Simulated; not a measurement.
# O8Fe4P2, a composed functional: a self-consistent calculation at fixed positions

Program: an electronic-structure code (development build), plane waves with its own PAW datasets. The cell is a known structure type with other elements put in, then strained and with its atoms displaced. It was generated, and needn't be a real material.

## Input

Lengths are in Å, energies in eV and positions fractional. Keys for the starting density, mixing and convergence are left out.

```yaml
crystal:
  lattice:
    - [2.671069, 3.993228, -0.000203]
    - [2.671281, -3.99337, 9.2e-05]
    - [0.000124, 0.00022, -5.956953]
  atoms:
    - { symbol: O, position: [0.712169, 0.770891, 0.763888] }
    - { symbol: O, position: [0.29687, 0.246105, 0.251082] }
    - { symbol: O, position: [0.755309, 0.697151, 0.255757] }
    - { symbol: O, position: [0.236953, 0.307442, 0.761454] }
    - { symbol: Fe, position: [0.668305, 0.31455, 0.748767] }
    - { symbol: Fe, position: [0.329395, 0.683768, 0.256475] }
    - { symbol: Fe, position: [0.013687, 0.99413, 0.989217] }
    - { symbol: Fe, position: [0.996941, 0.009726, 0.503767] }
    - { symbol: P, position: [0.351417, 0.668663, 0.744192] }
    - { symbol: P, position: [0.649492, 0.34063, 0.255738] }
    - { symbol: O, position: [0.247317, 0.750484, 0.96438] }
    - { symbol: O, position: [0.764196, 0.24699, 0.447616] }
    - { symbol: O, position: [0.75962, 0.253461, 0.05037] }
    - { symbol: O, position: [0.243681, 0.764046, 0.542188] }
kpoints:
  mp_grid: { grid: [4, 4, 3], shift: [0.5, 0.5, 0.5] }
magnetization:
  spin_polarized: false
scf:
  occupations: { method: fermi_dirac }
  lower_state_search: "off"
hamiltonian:
  pseudopotentials: { kind: paw }
  xc:
    exchange: { pbe: { weight: 1.0, kappa: 1.006, mu: 0.2005 } }
    correlation: lda
basis:
  ecutwfc: 420
```

## Result

- Free energy: -24135.0710 eV per cell, -1723.9336 eV per atom (its zero depends on the PAW datasets)
- Energy extrapolated to zero smearing: -24134.8772 eV per cell
- Valence electrons: 122
- k-points at the start of the run: 24
- Spin: not polarised

Electrons near each atom are the smooth valence density's integral over a sphere (radii in Å: O 0.95, Fe 1.40, P 1.39). The spheres may overlap, only waves up to 11 Å⁻¹ are summed, and the values aren't ionic charges.

| Atom | Electrons |
|---|---|
| O 1 | 5.91 |
| O 2 | 5.93 |
| O 3 | 5.92 |
| O 4 | 5.91 |
| Fe 5 | 16.12 |
| Fe 6 | 16.47 |
| Fe 7 | 16.15 |
| Fe 8 | 16.11 |
| P 9 | 9.81 |
| P 10 | 10.62 |
| O 11 | 6.07 |
| O 12 | 6.17 |
| O 13 | 6.09 |
| O 14 | 6.12 |

Long-wave Fourier components of the smooth valence density, as its integral over the cell times exp(-iG·r), in electrons:

| h k l | d, Å | Re | Im |
|---|---|---|---|
| 0 0 1 | 5.957 | -0.23 | 0.45 |
| 0 1 0 | 4.441 | 10.9 | -0.34 |
| 1 0 0 | 4.440 | 9.34 | -0.87 |
| 1 -1 0 | 3.993 | 6.62 | -0.06 |
| 1 0 1 | 3.560 | -12.5 | 0.24 |
| 0 1 -1 | 3.560 | -13.5 | -1.03 |
| 0 1 1 | 3.560 | 12.9 | 2.75 |
| 1 0 -1 | 3.560 | 12.5 | -2.37 |
| 1 -1 1 | 3.317 | 10.1 | -0.72 |
| 1 -1 -1 | 3.317 | -8.77 | -3.70 |
| 0 0 2 | 2.978 | -5.82 | 3.31 |
| 1 1 0 | 2.671 | 45.5 | -0.97 |
| 1 0 2 | 2.474 | 33.7 | -0.88 |
| 0 1 -2 | 2.474 | 32.5 | 0.14 |

This state isn't known to be the ground state.
